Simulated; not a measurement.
# Tl4O6P2, a composed functional: a self-consistent calculation at fixed positions

Program: an electronic-structure code (development build), plane waves with its own PAW datasets. The cell is a known structure type with other elements put in, at an estimated volume. It was generated, and needn't be a real material.

## Input

Lengths are in Å, energies in eV and positions fractional. Keys for the starting density, mixing and convergence are left out.

```yaml
crystal:
  lattice:
    - [0.0, 5.409205, 0.0]
    - [6.312489, -2.704602, 0.0]
    - [-2.2972, 2.704602, -6.405885]
  atoms:
    - { symbol: Tl, position: [0.065, 0.824, 0.694] }
    - { symbol: Tl, position: [0.935, 0.176, 0.306] }
    - { symbol: Tl, position: [0.365, 0.4708, 0.7408] }
    - { symbol: Tl, position: [0.635, 0.5292, 0.2592] }
    - { symbol: O, position: [0.38, 0.198, 0.998] }
    - { symbol: O, position: [0.18, 0.802, 0.002] }
    - { symbol: O, position: [0.62, 0.802, 0.002] }
    - { symbol: O, position: [0.82, 0.198, 0.998] }
    - { symbol: O, position: [0.66, 0.0, 0.68] }
    - { symbol: O, position: [0.34, 0.0, 0.32] }
    - { symbol: P, position: [0.62, 0.135, 0.895] }
    - { symbol: P, position: [0.38, 0.865, 0.105] }
kpoints:
  mp_grid: { grid: [4, 3, 3], shift: [0.5, 0.0, 0.0] }
magnetization:
  spin_polarized: false
scf:
  occupations: { method: gaussian, width: 0.0542 }
  lower_state_search: "off"
hamiltonian:
  pseudopotentials: { kind: paw }
  xc: { exchange: pbe, correlation: vwn5 }
basis:
  ecutwfc: 420
```

## Result

- Free energy: -51153.2379 eV per cell, -4262.7698 eV per atom (its zero depends on the PAW datasets)
- Energy extrapolated to zero smearing: -51153.2350 eV per cell
- Valence electrons: 98
- k-points at the start of the run: 18
- Spin: not polarised

Electrons near each atom are the smooth valence density's integral over a sphere (radii in Å: Tl 1.40, O 0.95, P 1.39). The spheres may overlap, only waves up to 11 Å⁻¹ are summed, and the values aren't ionic charges.

| Atom | Electrons |
|---|---|
| Tl 1 | 11.19 |
| Tl 2 | 11.19 |
| Tl 3 | 11.24 |
| Tl 4 | 11.24 |
| O 5 | 6.09 |
| O 6 | 6.09 |
| O 7 | 6.09 |
| O 8 | 6.09 |
| O 9 | 5.98 |
| O 10 | 5.98 |
| P 11 | 11.09 |
| P 12 | 11.09 |

Long-wave Fourier components of the smooth valence density, as its integral over the cell times exp(-iG·r), in electrons:

| h k l | d, Å | Re | Im |
|---|---|---|---|
| 0 0 1 | 6.406 | 14.9 | 0.00 |
| 0 1 0 | 5.942 | 11.8 | 0.00 |
| 0 1 -1 | 5.349 | 14.0 | 0.00 |
| 1 -1 1 | 4.827 | -8.60 | 0.00 |
| 1 0 0 | 4.827 | -8.60 | 0.00 |
| 1 0 1 | 4.394 | 1.25 | 0.00 |
| 1 -1 0 | 4.394 | 1.26 | 0.00 |
| 0 1 1 | 3.768 | -5.66 | 0.00 |
| 1 0 -1 | 3.475 | -16.2 | 0.00 |
| 1 -1 2 | 3.475 | -16.2 | 0.00 |
| 0 1 -2 | 3.327 | -1.57 | 0.00 |
| 1 -2 1 | 3.321 | 15.5 | 0.00 |
| 1 1 0 | 3.321 | 15.5 | 0.00 |
| 0 0 2 | 3.203 | -12.0 | 0.00 |

This state isn't known to be the ground state.
